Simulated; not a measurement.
# Gd2O8Pt6, a composed functional: a self-consistent calculation at fixed positions

Program: an electronic-structure code (development build), plane waves with its own PAW datasets. The cell is a known structure type with other elements put in, at an estimated volume. It was generated, and needn't be a real material.

## Input

Lengths are in Å, energies in eV and positions fractional. Keys for the starting density, mixing and convergence are left out.

```yaml
crystal:
  lattice:
    - [5.904941, 0.0, 0.0]
    - [0.0, 5.904941, 0.0]
    - [0.0, 0.0, 5.904941]
  atoms:
    - { symbol: Gd, position: [0.0, 0.0, 0.0] }
    - { symbol: Gd, position: [0.5, 0.5, 0.5] }
    - { symbol: O, position: [0.25, 0.25, 0.25] }
    - { symbol: O, position: [0.25, 0.75, 0.75] }
    - { symbol: O, position: [0.75, 0.75, 0.25] }
    - { symbol: O, position: [0.75, 0.25, 0.75] }
    - { symbol: O, position: [0.75, 0.75, 0.75] }
    - { symbol: O, position: [0.75, 0.25, 0.25] }
    - { symbol: O, position: [0.25, 0.25, 0.75] }
    - { symbol: O, position: [0.25, 0.75, 0.25] }
    - { symbol: Pt, position: [0.25, 0.0, 0.5] }
    - { symbol: Pt, position: [0.5, 0.75, 0.0] }
    - { symbol: Pt, position: [0.75, 0.0, 0.5] }
    - { symbol: Pt, position: [0.5, 0.25, 0.0] }
    - { symbol: Pt, position: [0.0, 0.5, 0.75] }
    - { symbol: Pt, position: [0.0, 0.5, 0.25] }
kpoints:
  mp_grid: { grid: [3, 3, 3], shift: [0.5, 0.5, 0.5] }
magnetization:
  spin_polarized: false
scf:
  occupations: { method: fermi_dirac }
  lower_state_search: "off"
hamiltonian:
  pseudopotentials: { kind: paw }
  xc:
    exchange: { pbe: { weight: 1.0, kappa: 1.088, mu: 0.2432 } }
    correlation: lyp
total_charge: 2
basis:
  ecutwfc: 420
```

## Result

- Free energy: -98629.2128 eV per cell, -6164.3258 eV per atom (its zero depends on the PAW datasets)
- Energy extrapolated to zero smearing: -98628.7472 eV per cell
- Valence electrons: 190
- k-points at the start of the run: 4
- Spin: not polarised

Electrons near each atom are the smooth valence density's integral over a sphere (radii in Å: Gd 1.40, O 0.95, Pt 1.40). The spheres may overlap, only waves up to 11 Å⁻¹ are summed, and the values aren't ionic charges.

| Atom | Electrons |
|---|---|
| Gd 1 | 15.67 |
| Gd 2 | 15.67 |
| O 3 | 5.67 |
| O 4 | 5.67 |
| O 5 | 5.67 |
| O 6 | 5.67 |
| O 7 | 5.67 |
| O 8 | 5.67 |
| O 9 | 5.67 |
| O 10 | 5.67 |
| Pt 11 | 16.97 |
| Pt 12 | 16.97 |
| Pt 13 | 16.97 |
| Pt 14 | 16.97 |
| Pt 15 | 16.97 |
| Pt 16 | 16.97 |

Long-wave Fourier components of the smooth valence density, as its integral over the cell times exp(-iG·r), in electrons:

| h k l | d, Å | Re | Im |
|---|---|---|---|
| 0 1 1 | 4.175 | -0.98 | 0.00 |
| 0 1 -1 | 4.175 | -0.98 | 0.00 |
| 1 0 1 | 4.175 | -0.98 | 0.00 |
| 1 0 -1 | 4.175 | -0.98 | 0.00 |
| 1 1 0 | 4.175 | -0.98 | 0.00 |
| 1 -1 0 | 4.175 | -0.98 | 0.00 |
| 0 0 2 | 2.953 | 7.69 | 0.00 |
| 0 2 0 | 2.953 | 7.69 | 0.00 |
| 2 0 0 | 2.953 | 7.69 | 0.00 |
| 0 1 2 | 2.641 | 37.8 | 0.00 |
| 0 1 -2 | 2.641 | 37.8 | 0.00 |
| 0 2 1 | 2.641 | -37.8 | 0.00 |
| 0 2 -1 | 2.641 | -37.8 | 0.00 |
| 1 0 2 | 2.641 | -37.8 | 0.00 |

A later search on this cell and these settings reached a state 7.5 meV per atom lower, so the state above isn't the ground state.
